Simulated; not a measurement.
# CoMo2B2, a composed functional: a self-consistent calculation at fixed positions

Program: an electronic-structure code (development build), plane waves with its own PAW datasets. The cell is a known structure type with other elements put in, at an estimated volume. It was generated, and needn't be a real material.

## Input

Lengths are in Å, energies in eV and positions fractional. Keys for the starting density, mixing and convergence are left out.

```yaml
crystal:
  lattice:
    - [0.0, 0.0, 3.224868]
    - [3.584877, -2.307099, 1.612434]
    - [3.584877, 2.307099, -1.612434]
  atoms:
    - { symbol: Co, position: [0.0, 0.0, 0.0] }
    - { symbol: Mo, position: [0.5, 0.7, 0.7] }
    - { symbol: Mo, position: [0.5, 0.3, 0.3] }
    - { symbol: B, position: [0.8, 0.7, 0.3] }
    - { symbol: B, position: [0.2, 0.3, 0.7] }
kpoints:
  mp_grid: { grid: [7, 5, 5], shift: [0.5, 0.0, 0.0] }
magnetization:
  spin_polarized: false
scf:
  occupations: { method: fermi_dirac }
  lower_state_search: "off"
hamiltonian:
  pseudopotentials: { kind: paw }
  xc: { exchange: { rpbe: 0.28, rpw86: 0.72 }, correlation: pbe }
basis:
  ecutwfc: 420
```

## Result

- Free energy: -15439.7032 eV per cell, -3087.9406 eV per atom (its zero depends on the PAW datasets)
- Energy extrapolated to zero smearing: -15439.6565 eV per cell
- Valence electrons: 51
- k-points at the start of the run: 54
- Spin: not polarised

Electrons near each atom are the smooth valence density's integral over a sphere (radii in Å: Co 1.39, Mo 1.40, B 1.15). The spheres may overlap, only waves up to 11 Å⁻¹ are summed, and the values aren't ionic charges.

| Atom | Electrons |
|---|---|
| Co 1 | 17.39 |
| Mo 2 | 12.87 |
| Mo 3 | 12.87 |
| B 4 | 3.16 |
| B 5 | 3.16 |

Long-wave Fourier components of the smooth valence density, as its integral over the cell times exp(-iG·r), in electrons:

| h k l | d, Å | Re | Im |
|---|---|---|---|
| 0 1 0 | 3.880 | 6.97 | 0.00 |
| 0 0 1 | 3.880 | 6.97 | 0.00 |
| 0 1 1 | 3.585 | 2.53 | 0.00 |
| 1 0 -1 | 2.941 | 14.5 | 0.00 |
| 1 1 0 | 2.941 | 14.5 | 0.00 |
| 1 0 0 | 2.643 | -0.80 | 0.00 |
| 1 1 -1 | 2.643 | -0.80 | 0.00 |
| 0 1 -1 | 2.307 | 20.4 | 0.00 |
| 1 1 1 | 2.127 | 18.2 | 0.00 |
| 1 0 -2 | 2.127 | 18.2 | 0.00 |
| 1 2 0 | 2.127 | 18.2 | 0.00 |
| 1 -1 -1 | 2.127 | 18.2 | 0.00 |
| 0 1 2 | 2.122 | 17.4 | 0.00 |
| 0 2 1 | 2.122 | 17.4 | 0.00 |

This state isn't known to be the ground state.
